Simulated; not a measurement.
# F6ZrV, PBE with spin-orbit coupling: a self-consistent calculation at fixed positions

Program: an electronic-structure code (development build), plane waves with its own PAW datasets. The cell is strained, with displaced atoms. It was generated, and needn't be a real material.

## Input

Lengths are in Å, energies in eV and positions fractional. Keys for the starting density, mixing and convergence are left out.

```yaml
crystal:
  lattice:
    - [-0.115322, 3.978809, 3.917685]
    - [3.830526, -0.113545, 3.915909]
    - [3.785229, 3.931735, -0.068247]
  atoms:
    - { symbol: F, position: [0.255327, 0.763714, 0.243735] }
    - { symbol: F, position: [0.230836, 0.758177, 0.763151] }
    - { symbol: F, position: [0.761698, 0.247988, 0.74545] }
    - { symbol: F, position: [0.749452, 0.254815, 0.241359] }
    - { symbol: F, position: [0.245979, 0.250197, 0.749305] }
    - { symbol: F, position: [0.745924, 0.764768, 0.236862] }
    - { symbol: Zr, position: [0.99046, 0.01014, 0.99765] }
    - { symbol: V, position: [0.491488, 0.504554, 0.511728], spin: 2, spin_axis: [0.6935, 0.72035, -0.0125] }
kpoints:
  mp_grid: { grid: [4, 4, 4], shift: [0.5, 0.5, 0.0] }
magnetization:
  noncollinear: true
  spin_orbit: true
scf:
  occupations: { method: fermi_dirac }
hamiltonian:
  pseudopotentials: { kind: paw_fr }
  xc: pbe
basis:
  ecutwfc: 420
```

## Result

- Free energy: -11956.2108 eV per cell, -1494.5264 eV per atom (its zero depends on the PAW datasets)
- Energy extrapolated to zero smearing: -11956.2104 eV per cell
- Valence electrons: 67
- k-points at the start of the run: 64
- Spin: spinor wavefunctions
- Total spin moment of the cell: about (2.1, 2.2, 0.0) μB

Electrons near each atom are the smooth valence density's integral over a sphere (radii in Å: F 0.96, Zr 1.40, V 1.40). The spheres may overlap, only waves up to 11 Å⁻¹ are summed, and the values aren't ionic charges. The spin moments are the program's own, under a smooth weight round each atom that overlaps its neighbours', so an atom can show some of a neighbour's spin and they needn't add up to the total.

| Atom | Electrons | Spin moment (x, y, z), μB |
|---|---|---|
| F 1 | 6.76 | 0.09, 0.09, 0.00 |
| F 2 | 6.84 | 0.12, 0.12, 0.00 |
| F 3 | 6.80 | 0.09, 0.10, 0.00 |
| F 4 | 6.82 | 0.09, 0.10, 0.00 |
| F 5 | 6.80 | 0.11, 0.11, 0.00 |
| F 6 | 6.79 | 0.09, 0.09, 0.00 |
| Zr 7 | 11.15 | 0.06, 0.06, 0.00 |
| V 8 | 12.63 | 1.62, 1.69, -0.03 |

Long-wave Fourier components of the smooth valence density, as its integral over the cell times exp(-iG·r), in electrons:

| h k l | d, Å | Re | Im |
|---|---|---|---|
| 1 0 0 | 4.615 | -1.09 | -0.05 |
| 0 1 0 | 4.609 | -0.74 | -0.26 |
| 0 0 1 | 4.540 | -0.63 | 0.86 |
| 1 1 1 | 4.436 | -2.07 | 0.58 |
| 1 0 1 | 4.009 | 29.5 | 2.05 |
| 1 1 0 | 3.950 | 29.4 | -0.37 |
| 0 1 1 | 3.863 | 29.2 | -0.75 |
| 1 -1 0 | 2.840 | 2.90 | 1.21 |
| 0 1 -1 | 2.838 | 2.98 | 1.37 |
| 2 1 1 | 2.790 | 2.83 | 1.82 |
| 1 0 -1 | 2.788 | 2.82 | -0.26 |
| 1 2 1 | 2.737 | 2.62 | -1.24 |
| 1 1 2 | 2.726 | 2.64 | 0.16 |
| 1 -1 1 | 2.441 | -2.57 | 0.67 |

This state isn't known to be the ground state.
